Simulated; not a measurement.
# VAl2O6Cl, PBE +U: a self-consistent calculation at fixed positions

Program: an electronic-structure code (development build), plane waves with its own PAW datasets. The cell is a known structure type with other elements put in, then strained and with its atoms displaced. It was generated, and needn't be a real material.

## Input

Lengths are in Å, energies in eV and positions fractional. Keys for the starting density, mixing and convergence are left out.

```yaml
crystal:
  lattice:
    - [5.088745, -0.115086, -0.002428]
    - [-2.644041, 4.369443, -0.050546]
    - [-0.003408, -0.08387, 7.106468]
  atoms:
    - { symbol: V, position: [0.014773, 0.005661, 0.010445], spin: 2.0 }
    - { symbol: Al, position: [0.293859, 0.683552, 0.010266] }
    - { symbol: Al, position: [0.685177, 0.338675, 0.9996] }
    - { symbol: O, position: [0.994163, 0.622295, 0.148513] }
    - { symbol: O, position: [0.345177, 0.397751, 0.138448] }
    - { symbol: O, position: [0.587688, 0.012796, 0.132912] }
    - { symbol: O, position: [0.340832, 0.96052, 0.87691] }
    - { symbol: O, position: [0.607209, 0.648203, 0.841741] }
    - { symbol: O, position: [0.998462, 0.368739, 0.876509] }
    - { symbol: Cl, position: [0.00209, 0.000126, 0.501966] }
kpoints:
  mp_grid: { grid: [4, 4, 3], shift: [0.0, 0.0, 0.0] }
magnetization:
  spin_polarized: true
scf:
  occupations: { method: fermi_dirac }
hamiltonian:
  pseudopotentials: { kind: paw }
  xc: pbe
  hubbard:
    projectors: all-electron-ortho-atomic
    sites: [{ species: V, l: d, u: 3.17, j: 0.86 }]
    double_counting: amf
basis:
  ecutwfc: 420
```

## Result

- Free energy: -8470.8044 eV per cell, -847.0804 eV per atom (its zero depends on the PAW datasets)
- Energy extrapolated to zero smearing: -8470.7363 eV per cell
- Valence electrons: 62
- k-points at the start of the run: 26
- Spin: collinear
- Total spin moment of the cell: about -1.9 μB

Electrons near each atom are the smooth valence density's integral over a sphere (radii in Å: V 1.40, Al 1.40, O 0.95, Cl 1.28). The spheres may overlap, only waves up to 11 Å⁻¹ are summed, and the values aren't ionic charges. The spin moments are the program's own, from other spheres that don't overlap.

| Atom | Electrons | Spin moment, μB |
|---|---|---|
| V 1 | 12.16 | 0.66 |
| Al 2 | 5.95 | 0.00 |
| Al 3 | 4.27 | 0.00 |
| O 4 | 5.78 | -0.15 |
| O 5 | 5.61 | -0.16 |
| O 6 | 5.72 | -0.38 |
| O 7 | 5.75 | -0.28 |
| O 8 | 5.46 | -0.43 |
| O 9 | 5.77 | -0.20 |
| Cl 10 | 5.82 | -0.89 |

Eigenvalues of the Hubbard occupation matrices (spin up; spin down):

- V 1 3d: 0.17 0.19 0.33 0.41 0.90; 0.07 0.18 0.20 0.33 0.38

Long-wave Fourier components of the smooth valence density, as its integral over the cell times exp(-iG·r), in electrons:

| h k l | d, Å | Re | Im |
|---|---|---|---|
| 0 0 1 | 7.105 | 31.8 | -1.23 |
| 1 -1 0 | 4.469 | 7.40 | 1.05 |
| 0 1 0 | 4.308 | 9.27 | 1.46 |
| 1 0 0 | 4.294 | 10.1 | -3.56 |
| 1 -1 1 | 3.802 | -2.22 | 1.74 |
| 1 -1 -1 | 3.765 | 0.34 | -0.43 |
| 0 1 -1 | 3.723 | 3.42 | -0.18 |
| 1 0 -1 | 3.697 | 3.05 | -2.09 |
| 1 0 1 | 3.653 | 1.38 | -3.79 |
| 0 1 1 | 3.645 | 0.79 | 0.31 |
| 0 0 2 | 3.553 | 10.4 | -1.54 |
| 1 -1 2 | 2.796 | 7.97 | -1.13 |
| 0 1 -2 | 2.773 | 13.4 | -1.93 |
| 1 -1 -2 | 2.767 | 9.82 | 0.19 |

This state isn't known to be the ground state.
